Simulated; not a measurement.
# MnNbF6, a composed functional: a self-consistent calculation at fixed positions

Program: an electronic-structure code (development build), plane waves with its own PAW datasets. The cell matches entry 1507759 of the Crystallography Open Database, at 1.000 times its volume per atom.

## Input

Lengths are in Å, energies in eV and positions fractional. Keys for the starting density, mixing and convergence are left out.

```yaml
crystal:
  lattice:
    - [5.385741, 0.0, 0.0]
    - [-2.69287, 4.664192, 0.0]
    - [0.0, -3.109458, 4.80033]
  atoms:
    - { symbol: Mn, position: [0.5, 0.0, 0.5] }
    - { symbol: Nb, position: [0.0, 0.0, 0.0] }
    - { symbol: F, position: [0.3427, 0.4819, 0.2427] }
    - { symbol: F, position: [0.7608, 0.1035, 0.2427] }
    - { symbol: F, position: [0.1392, 0.9, 0.2427] }
    - { symbol: F, position: [0.6573, 0.5181, 0.7573] }
    - { symbol: F, position: [0.2392, 0.8965, 0.7573] }
    - { symbol: F, position: [0.8608, 0.1, 0.7573] }
kpoints:
  mp_grid: { grid: [4, 5, 4], shift: [0.0, 0.0, 0.5] }
magnetization:
  spin_polarized: false
scf:
  occupations: { method: fermi_dirac }
  lower_state_search: "off"
hamiltonian:
  pseudopotentials: { kind: paw }
  xc: { exchange: { rpw86: 0.57, slater: 0.43 }, correlation: lyp }
basis:
  ecutwfc: 420
```

## Result

- Free energy: -13204.9480 eV per cell, -1650.6185 eV per atom (its zero depends on the PAW datasets)
- Energy extrapolated to zero smearing: -13204.8329 eV per cell
- Valence electrons: 70
- k-points at the start of the run: 40
- Spin: not polarised

Electrons near each atom are the smooth valence density's integral over a sphere (radii in Å: Mn 1.40, Nb 1.40, F 0.96). The spheres may overlap, only waves up to 11 Å⁻¹ are summed, and the values aren't ionic charges.

| Atom | Electrons |
|---|---|
| Mn 1 | 14.26 |
| Nb 2 | 11.84 |
| F 3 | 6.70 |
| F 4 | 6.70 |
| F 5 | 6.70 |
| F 6 | 6.70 |
| F 7 | 6.70 |
| F 8 | 6.70 |

Long-wave Fourier components of the smooth valence density, as the integral over the cell of the density times exp(-iG·r), in electrons:

| h k l | d, Å | Re | Im |
|---|---|---|---|
| 0 0 1 | 4.800 | -1.45 | 0.00 |
| 1 -1 0 | 4.437 | -1.30 | 0.00 |
| 0 1 -1 | 4.437 | -1.30 | 0.00 |
| 1 0 0 | 4.437 | -1.30 | 0.00 |
| 0 1 0 | 3.915 | 27.3 | 0.00 |
| 1 0 -1 | 3.915 | 27.3 | 0.00 |
| 1 -1 1 | 3.915 | 27.3 | 0.00 |
| 0 1 -2 | 2.850 | 9.96 | 0.00 |
| 1 0 1 | 2.850 | 9.96 | 0.00 |
| 1 -1 -1 | 2.850 | 9.96 | 0.00 |
| 1 1 -1 | 2.693 | 2.25 | 0.00 |
| 1 -2 1 | 2.693 | 2.25 | 0.00 |
| 2 -1 0 | 2.693 | 2.25 | 0.00 |
| 0 1 1 | 2.451 | -4.84 | 0.00 |

This state isn't known to be the ground state. Spin polarisation was switched off, and a magnetic state may lie much lower.
